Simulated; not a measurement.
# Eu4Mg8, a composed functional: a self-consistent calculation at fixed positions

Program: an electronic-structure code (development build), plane waves with its own PAW datasets. The cell matches entry 1524750 of the Crystallography Open Database, at 1.003 times its volume per atom.

## Input

Lengths are in Å, energies in eV and positions fractional. Keys for the starting density, mixing and convergence are left out.

```yaml
crystal:
  lattice:
    - [6.40682494, 0.0, 0.0]
    - [-3.20341247, 5.54847057, 0.0]
    - [0.0, 0.0, 10.3610372]
  atoms:
    - { symbol: Eu, position: [0.3333, 0.6667, 0.063] }
    - { symbol: Eu, position: [0.6666, 0.3333, 0.563] }
    - { symbol: Eu, position: [0.3333, 0.6667, 0.437] }
    - { symbol: Eu, position: [0.6667, 0.3334, 0.937] }
    - { symbol: Mg, position: [0.0, 0.0, 0.0] }
    - { symbol: Mg, position: [0.0, 0.0, 0.5] }
    - { symbol: Mg, position: [0.833, 0.666, 0.25] }
    - { symbol: Mg, position: [0.167, 0.833, 0.75] }
    - { symbol: Mg, position: [0.334, 0.167, 0.25] }
    - { symbol: Mg, position: [0.167, 0.334, 0.75] }
    - { symbol: Mg, position: [0.833, 0.167, 0.25] }
    - { symbol: Mg, position: [0.666, 0.833, 0.75] }
kpoints:
  mp_grid: { grid: [3, 3, 2], shift: [0.0, 0.0, 0.5] }
magnetization:
  spin_polarized: false
scf:
  occupations: { method: fermi_dirac }
  lower_state_search: standard
hamiltonian:
  pseudopotentials: { kind: paw }
  xc: { exchange: r2scan, correlation: pbesol }
basis:
  ecutwfc: 500
```

## Result

- Free energy: -50563.1968 eV per cell, -4213.5997 eV per atom (its zero depends on the PAW datasets)
- Energy extrapolated to zero smearing: -50562.8361 eV per cell
- Valence electrons: 148
- k-points at the start of the run: 6
- Spin: not polarised

Electrons near each atom are the smooth valence density's integral over a sphere (radii in Å: Eu 1.40, Mg 1.40). The spheres may overlap, only waves up to 11 Å⁻¹ are summed, and the values aren't ionic charges.

| Atom | Electrons |
|---|---|
| Eu 1 | 14.62 |
| Eu 2 | 14.62 |
| Eu 3 | 14.62 |
| Eu 4 | 14.62 |
| Mg 5 | 8.81 |
| Mg 6 | 8.81 |
| Mg 7 | 8.83 |
| Mg 8 | 8.83 |
| Mg 9 | 8.83 |
| Mg 10 | 8.83 |
| Mg 11 | 8.83 |
| Mg 12 | 8.83 |

Long-wave Fourier components of the smooth valence density, as its integral over the cell times exp(-iG·r), in electrons:

| h k l | d, Å | Re | Im |
|---|---|---|---|
| 1 -1 0 | 5.548 | -1.45 | -0.01 |
| 0 1 0 | 5.548 | -1.44 | 0.00 |
| 1 0 0 | 5.548 | -1.44 | 0.00 |
| 0 0 2 | 5.181 | 3.36 | 0.00 |
| 1 -1 1 | 4.891 | 2.73 | 0.01 |
| 1 -1 -1 | 4.891 | -2.73 | -0.01 |
| 0 1 1 | 4.891 | 2.73 | -0.01 |
| 0 1 -1 | 4.891 | -2.74 | 0.00 |
| 1 0 1 | 4.891 | -2.73 | -0.01 |
| 1 0 -1 | 4.891 | 2.74 | 0.00 |
| 1 -1 2 | 3.787 | -8.04 | -0.01 |
| 1 -1 -2 | 3.787 | -8.04 | -0.01 |
| 0 1 2 | 3.787 | -8.04 | -0.01 |
| 0 1 -2 | 3.787 | -8.03 | 0.01 |

This state isn't known to be the ground state.
